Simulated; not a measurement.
# F2MgCl6, a composed functional: a self-consistent calculation at fixed positions

Program: an electronic-structure code (development build), plane waves with its own PAW datasets. The cell is a known structure type with other elements put in, then strained and with its atoms displaced. It was generated, and needn't be a real material.

## Input

Lengths are in Å, energies in eV and positions fractional. Keys for the starting density, mixing and convergence are left out.

```yaml
crystal:
  lattice:
    - [0.163354, 4.565315, 4.497826]
    - [4.779608, -0.025113, 4.686293]
    - [4.670437, 4.644612, 0.084057]
  atoms:
    - { symbol: F, position: [0.262187, 0.258593, 0.259361] }
    - { symbol: F, position: [0.751921, 0.768934, 0.744239] }
    - { symbol: Mg, position: [0.985215, 0.00269, 0.006765] }
    - { symbol: Cl, position: [0.764985, 0.219801, 0.228045] }
    - { symbol: Cl, position: [0.215828, 0.756749, 0.260077] }
    - { symbol: Cl, position: [0.240543, 0.741316, 0.789201] }
    - { symbol: Cl, position: [0.769825, 0.234901, 0.787801] }
    - { symbol: Cl, position: [0.22224, 0.24062, 0.76628] }
    - { symbol: Cl, position: [0.78919, 0.768072, 0.223466] }
kpoints:
  mp_grid: { grid: [4, 4, 4], shift: [0.5, 0.5, 0.5] }
magnetization:
  spin_polarized: false
scf:
  occupations: { method: fermi_dirac }
  lower_state_search: "off"
hamiltonian:
  pseudopotentials: { kind: paw }
  xc: { exchange: rpw86, correlation: pbe }
total_charge: -1
basis:
  ecutwfc: 420
```

## Result

- Free energy: -10125.1873 eV per cell, -1125.0208 eV per atom (its zero depends on the PAW datasets)
- Energy extrapolated to zero smearing: -10124.9027 eV per cell
- Valence electrons: 67
- k-points at the start of the run: 32
- Spin: not polarised

Electrons near each atom are the smooth valence density's integral over a sphere (radii in Å: F 0.96, Mg 1.40, Cl 1.28). The spheres may overlap, only waves up to 11 Å⁻¹ are summed, and the values aren't ionic charges.

| Atom | Electrons |
|---|---|
| F 1 | 6.47 |
| F 2 | 6.47 |
| Mg 3 | 11.24 |
| Cl 4 | 6.15 |
| Cl 5 | 6.06 |
| Cl 6 | 6.07 |
| Cl 7 | 6.17 |
| Cl 8 | 6.10 |
| Cl 9 | 6.19 |

Long-wave Fourier components of the smooth valence density, as its integral over the cell times exp(-iG·r), in electrons:

| h k l | d, Å | Re | Im |
|---|---|---|---|
| 0 1 0 | 5.439 | 11.6 | -0.10 |
| 1 1 1 | 5.398 | 15.2 | 0.09 |
| 0 0 1 | 5.268 | 12.6 | -0.55 |
| 1 0 0 | 5.148 | 13.1 | 0.80 |
| 0 1 1 | 4.637 | 6.21 | -1.16 |
| 1 0 1 | 4.616 | 6.17 | 1.42 |
| 1 1 0 | 4.543 | 6.20 | 4.70 |
| 1 2 1 | 3.346 | 11.4 | -3.76 |
| 1 1 2 | 3.292 | 12.0 | -0.08 |
| 0 1 -1 | 3.276 | 11.3 | -0.21 |
| 1 -1 0 | 3.251 | 11.4 | 2.18 |
| 2 1 1 | 3.201 | 11.8 | -0.15 |
| 1 0 -1 | 3.153 | 11.6 | 2.30 |
| 1 2 2 | 2.841 | 5.67 | -0.60 |

This state isn't known to be the ground state.
